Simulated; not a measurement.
# Ag2ErIn, PBE: a self-consistent calculation at fixed positions

Program: an electronic-structure code (development build), plane waves with its own PAW datasets. The cell is strained, with displaced atoms. It was generated, and needn't be a real material.

## Input

Lengths are in Å, energies in eV and positions fractional. Keys for the starting density, mixing and convergence are left out.

```yaml
crystal:
  lattice:
    - [-0.072414, 3.368968, 3.3705]
    - [3.437394, -0.043003, 3.341089]
    - [3.462105, 3.364268, -0.067714]
  atoms:
    - { symbol: Ag, position: [0.261396, 0.22405, 0.296993], spin: 0.0 }
    - { symbol: Ag, position: [0.770332, 0.802229, 0.758079], spin: 0.0 }
    - { symbol: Er, position: [0.973982, 0.00656, 0.019643], spin: 3.0 }
    - { symbol: In, position: [0.473199, 0.55307, 0.437481], spin: 0.0 }
kpoints:
  mp_grid: { grid: [5, 5, 5], shift: [0.0, 0.0, 0.0] }
magnetization:
  spin_polarized: true
scf:
  occupations: { method: tetrahedron }
hamiltonian:
  pseudopotentials: { kind: paw }
  xc: pbe
basis:
  ecutwfc: 420
```

## Result

- Free energy: -32866.6305 eV per cell, -8216.6576 eV per atom (its zero depends on the PAW datasets)
- Valence electrons: 73
- k-points at the start of the run: 63
- Spin: collinear
- Total spin moment of the cell: about 2.6 μB

Electrons near each atom are the smooth valence density's integral over a sphere (radii in Å: Ag 1.40, Er 1.40, In 1.40). The spheres may overlap, only waves up to 11 Å⁻¹ are summed, and the values aren't ionic charges. The spin moments are the program's own, from other spheres that don't overlap.

| Atom | Electrons | Spin moment, μB |
|---|---|---|
| Ag 1 | 18.24 | 0.00 |
| Ag 2 | 18.23 | 0.00 |
| Er 3 | 20.06 | 2.58 |
| In 4 | 11.62 | 0.00 |

Long-wave Fourier components of the smooth valence density, as its integral over the cell times exp(-iG·r), in electrons:

| h k l | d, Å | Re | Im |
|---|---|---|---|
| 1 0 0 | 3.989 | 8.30 | 1.11 |
| 0 0 1 | 3.983 | 4.56 | -5.04 |
| 0 1 0 | 3.945 | 15.2 | 1.75 |
| 1 1 1 | 3.879 | 3.57 | -0.54 |
| 0 1 1 | 3.485 | -2.59 | 4.91 |
| 1 1 0 | 3.389 | -2.23 | 5.33 |
| 1 0 1 | 3.388 | -3.63 | 12.4 |
| 1 0 -1 | 2.465 | 39.0 | 3.70 |
| 1 -1 0 | 2.446 | 38.1 | 5.11 |
| 1 1 2 | 2.412 | 35.0 | -8.53 |
| 0 1 -1 | 2.410 | 36.0 | -1.21 |
| 1 2 1 | 2.396 | 35.4 | -9.24 |
| 2 1 1 | 2.382 | 35.6 | -4.67 |
| 1 -1 -1 | 2.113 | 6.94 | 3.20 |

This state isn't known to be the ground state. An open f shell has many self-consistent states, and a run often ends in a higher one.
